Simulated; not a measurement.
# Sr2CuO2Cl2, PBE: a self-consistent calculation at fixed positions

Program: an electronic-structure code (development build), plane waves with its own PAW datasets. The cell is strained, with displaced atoms. It was generated, and needn't be a real material.

## Input

Lengths are in Å, energies in eV and positions fractional. Keys for the starting density, mixing and convergence are left out.

```yaml
crystal:
  lattice:
    - [-0.011077, 3.952504, 0.053633]
    - [3.936611, -0.011077, 0.080077]
    - [1.805454, 1.86535, -7.910592]
  atoms:
    - { symbol: Sr, position: [0.389609, 0.3501, 0.24278] }
    - { symbol: Sr, position: [0.565879, 0.586091, 0.793587] }
    - { symbol: Cu, position: [0.001972, 0.947096, 0.978158] }
    - { symbol: O, position: [0.464915, 0.99333, 0.025644] }
    - { symbol: O, position: [0.99258, 0.452012, 0.972597] }
    - { symbol: Cl, position: [0.112522, 0.196541, 0.618701] }
    - { symbol: Cl, position: [0.81021, 0.822653, 0.358854] }
kpoints:
  mp_grid: { grid: [5, 5, 3], shift: [0.5, 0.5, 0.0] }
magnetization:
  spin_polarized: false
scf:
  occupations: { method: fermi_dirac }
  lower_state_search: "off"
hamiltonian:
  pseudopotentials: { kind: paw }
  xc: pbe
basis:
  ecutwfc: 420
```

## Result

- Free energy: -17016.3442 eV per cell, -2430.9063 eV per atom (its zero depends on the PAW datasets)
- Energy extrapolated to zero smearing: -17016.3215 eV per cell
- Valence electrons: 65
- k-points at the start of the run: 38
- Spin: not polarised

Electrons near each atom are the smooth valence density's integral over a sphere (radii in Å: Sr 1.40, Cu 1.40, O 0.95, Cl 1.28). The spheres may overlap, only waves up to 11 Å⁻¹ are summed, and the values aren't ionic charges.

| Atom | Electrons |
|---|---|
| Sr 1 | 8.06 |
| Sr 2 | 8.12 |
| Cu 3 | 18.91 |
| O 4 | 5.62 |
| O 5 | 5.66 |
| Cl 6 | 6.26 |
| Cl 7 | 6.29 |

Long-wave Fourier components of the smooth valence density, as the integral over the cell of the density times exp(-iG·r), in electrons:

| h k l | d, Å | Re | Im |
|---|---|---|---|
| 0 0 1 | 7.970 | 23.5 | 1.63 |
| 0 0 2 | 3.985 | 13.4 | 7.02 |
| 1 0 0 | 3.860 | 11.2 | -1.21 |
| 0 1 0 | 3.856 | 10.2 | 1.93 |
| 1 0 1 | 3.811 | 9.55 | 3.18 |
| 0 1 1 | 3.784 | 9.16 | 3.41 |
| 0 1 -1 | 3.224 | 12.5 | 5.98 |
| 1 0 -1 | 3.212 | 11.1 | -4.99 |
| 1 0 2 | 3.131 | 14.2 | 3.12 |
| 0 1 2 | 3.103 | 10.5 | 3.58 |
| 1 -1 0 | 2.797 | 19.1 | -3.08 |
| 1 1 1 | 2.779 | 18.7 | 7.05 |
| 1 1 0 | 2.664 | 4.10 | 2.00 |
| 0 0 3 | 2.657 | 20.6 | 7.77 |

This state isn't known to be the ground state.
